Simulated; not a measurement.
# ScSi2, ωPBEh: a self-consistent calculation at fixed positions

Program: an electronic-structure code (development build), plane waves with its own PAW datasets. The cell is a known structure type with other elements put in, at an estimated volume. It was generated, and needn't be a real material.

## Input

Lengths are in Å, energies in eV and positions fractional. Keys for the starting density, mixing and convergence are left out.

```yaml
crystal:
  lattice:
    - [3.627203, 0.0, 0.0]
    - [-1.813601, 3.14125, 0.0]
    - [0.0, 0.0, 4.019957]
  atoms:
    - { symbol: Sc, position: [0.0, 0.0, 0.0] }
    - { symbol: Si, position: [0.3333, 0.6667, 0.5] }
    - { symbol: Si, position: [0.6666, 0.3333, 0.5] }
kpoints:
  mp_grid: { grid: [4, 4, 3], shift: [0, 0, 0] }
magnetization:
  spin_polarized: false
scf:
  occupations: { method: fermi_dirac }
hamiltonian:
  pseudopotentials: { kind: paw }
  xc: wpbeh
basis:
  ecutwfc: 420
```

## Result

The hybrid ran on the mesh above. Its free energy and density were then corrected to a 6×6×5 mesh, by adding the change that a PBE run showed between the two meshes.

- Free energy: -3410.6036 eV per cell, -1136.8679 eV per atom (its zero depends on the PAW datasets)
- Valence electrons: 19
- k-points at the start of the run: 14
- Spin: not polarised

Electrons near each atom are the smooth valence density's integral over a sphere (radii in Å: Sc 1.40, Si 1.40). The spheres may overlap, only waves up to 11 Å⁻¹ are summed, and the values aren't ionic charges.

| Atom | Electrons |
|---|---|
| Sc 1 | 9.60 |
| Si 2 | 4.31 |
| Si 3 | 4.31 |

Long-wave Fourier components of the smooth valence density, as its integral over the cell times exp(-iG·r), in electrons:

| h k l | d, Å | Re | Im |
|---|---|---|---|
| 0 0 1 | 4.020 | 3.73 | 0.00 |
| 0 1 0 | 3.141 | 5.25 | 0.00 |
| 1 -1 0 | 3.141 | 5.26 | 0.00 |
| 1 0 0 | 3.141 | 5.26 | 0.00 |
| 0 1 1 | 2.475 | 5.75 | 0.00 |
| 0 1 -1 | 2.475 | 5.75 | 0.00 |
| 1 -1 1 | 2.475 | 5.76 | 0.00 |
| 1 -1 -1 | 2.475 | 5.76 | 0.00 |
| 1 0 1 | 2.475 | 5.76 | 0.00 |
| 1 0 -1 | 2.475 | 5.76 | 0.00 |
| 0 0 2 | 2.010 | 4.20 | 0.00 |
| 1 -2 0 | 1.814 | 3.24 | 0.00 |
| 1 1 0 | 1.814 | 3.24 | 0.00 |
| 2 -1 0 | 1.814 | 3.24 | 0.00 |

This state isn't known to be the ground state.
